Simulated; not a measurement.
# ScOs3, PBE: a self-consistent calculation at fixed positions

Program: an electronic-structure code (development build), plane waves with its own PAW datasets. The cell is a known structure type with other elements put in, at an estimated volume. It was generated, and needn't be a real material.

## Input

Lengths are in Å, energies in eV and positions fractional. Keys for the starting density, mixing and convergence are left out.

```yaml
crystal:
  lattice:
    - [0.0, 0.0, 4.83313591]
    - [2.76578423, 0.0, 0.0]
    - [1.38289211, 4.49887482, -2.41656845]
  atoms:
    - { symbol: Sc, position: [0.981, 0.0, 0.0] }
    - { symbol: Os, position: [0.5, 0.5, 0.0], spin: 2, spin_axis: [-0.33564, 0.9401, -0.05964] }
    - { symbol: Os, position: [0.062, 0.2455, 0.509], spin: 2, spin_axis: [0.91319, 0.17974, 0.36576] }
    - { symbol: Os, position: [0.553, 0.7545, 0.491], spin: 2, spin_axis: [0.00432, -0.88822, 0.45939] }
kpoints:
  mp_grid: { grid: [4, 7, 4], shift: [0.0, 0.5, 0.5] }
magnetization:
  noncollinear: true
  spin_orbit: false
scf:
  occupations: { method: cold, width: 0.2148 }
hamiltonian:
  pseudopotentials: { kind: paw }
  xc: pbe
basis:
  ecutwfc: 420
```

## Result

- Free energy: -36289.5018 eV per cell, -9072.3755 eV per atom (its zero depends on the PAW datasets)
- Energy extrapolated to zero smearing: -36289.5068 eV per cell
- Valence electrons: 59
- k-points at the start of the run: 112
- Spin: spinor wavefunctions, with every site's spin moment under 0.01 μB

Electrons near each atom are the smooth valence density's integral over a sphere (radii in Å: Sc 1.40, Os 1.40). The spheres may overlap, only waves up to 11 Å⁻¹ are summed, and the values aren't ionic charges.

| Atom | Electrons |
|---|---|
| Sc 1 | 10.16 |
| Os 2 | 15.04 |
| Os 3 | 15.00 |
| Os 4 | 15.00 |

Long-wave Fourier components of the smooth valence density, as its integral over the cell times exp(-iG·r), in electrons:

| h k l | d, Å | Re | Im |
|---|---|---|---|
| 0 0 1 | 4.499 | -3.84 | 0.00 |
| 1 0 -1 | 4.258 | -4.07 | 0.37 |
| 1 0 0 | 4.258 | -4.07 | 0.37 |
| 0 1 0 | 2.644 | -1.68 | 0.00 |
| 0 1 1 | 2.644 | -1.68 | 0.00 |
| 1 0 -2 | 2.548 | -1.74 | 1.87 |
| 1 0 1 | 2.548 | -1.74 | 1.87 |
| 2 0 -1 | 2.417 | 1.40 | 10.4 |
| 1 1 0 | 2.401 | 7.13 | -12.3 |
| 1 -1 -1 | 2.401 | 7.13 | -12.3 |
| 0 0 2 | 2.249 | 23.2 | 0.00 |
| 2 0 -2 | 2.129 | 18.3 | -6.42 |
| 2 0 0 | 2.129 | 18.3 | -6.42 |
| 1 1 -1 | 2.118 | 14.0 | 11.0 |

This state isn't known to be the ground state.
